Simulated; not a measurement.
# N2Ni2, PBE: a self-consistent calculation at fixed positions

Program: an electronic-structure code (development build), plane waves with its own PAW datasets. The cell is a known structure type with other elements put in, at an estimated volume. It was generated, and needn't be a real material.

## Input

Lengths are in Å, energies in eV and positions fractional. Keys for the starting density, mixing and convergence are left out.

```yaml
crystal:
  lattice:
    - [1.35570999, 2.34815658, 0.0]
    - [-1.35570999, 2.34815658, 0.0]
    - [0.0, 0.0, 4.35479419]
  atoms:
    - { symbol: "N", position: [0.3333, 0.3334, 0.25] }
    - { symbol: "N", position: [0.6666, 0.6667, 0.75] }
    - { symbol: Ni, position: [0.0, 0.0, 0.0], spin: 2, spin_axis: [-0.95577, 0.26263, 0.1324] }
    - { symbol: Ni, position: [0.0, 0.0, 0.5], spin: 2, spin_axis: [-0.37674, -0.92603, -0.02291] }
kpoints:
  mp_grid: { grid: [8, 8, 4], shift: [0.0, 0.0, 0.0] }
magnetization:
  noncollinear: true
  spin_orbit: false
scf:
  occupations: { method: fermi_dirac, width: 0.0778 }
hamiltonian:
  pseudopotentials: { kind: paw }
  xc: pbe
basis:
  ecutwfc: 420
```

## Result

- Free energy: -12443.9907 eV per cell, -3110.9977 eV per atom (its zero depends on the PAW datasets)
- Energy extrapolated to zero smearing: -12443.9681 eV per cell
- Valence electrons: 46
- k-points at the start of the run: 63
- Spin: spinor wavefunctions, with every site's spin moment under 0.01 μB

Electrons near each atom are the smooth valence density's integral over a sphere (radii in Å: N 1.02, Ni 1.38). The spheres may overlap, only waves up to 11 Å⁻¹ are summed, and the values aren't ionic charges.

| Atom | Electrons |
|---|---|
| N 1 | 5.18 |
| N 2 | 5.18 |
| Ni 3 | 19.58 |
| Ni 4 | 19.58 |

Long-wave Fourier components of the smooth valence density, as its integral over the cell times exp(-iG·r), in electrons:

| h k l | d, Å | Re | Im |
|---|---|---|---|
| 0 1 0 | 2.348 | 21.0 | 0.00 |
| 1 0 0 | 2.348 | 21.0 | 0.00 |
| 1 1 0 | 2.348 | 21.0 | 0.00 |
| 0 0 2 | 2.177 | 17.6 | 0.00 |
| 0 1 1 | 2.067 | -3.80 | 0.00 |
| 0 1 -1 | 2.067 | 3.80 | 0.00 |
| 1 0 1 | 2.067 | -3.80 | 0.00 |
| 1 0 -1 | 2.067 | 3.80 | 0.00 |
| 1 1 1 | 2.067 | 3.80 | 0.00 |
| 1 1 -1 | 2.067 | -3.80 | 0.00 |
| 0 1 2 | 1.597 | 18.0 | 0.00 |
| 0 1 -2 | 1.597 | 18.0 | 0.00 |
| 1 0 2 | 1.597 | 18.0 | 0.00 |
| 1 0 -2 | 1.597 | 18.0 | 0.00 |

This state isn't known to be the ground state.
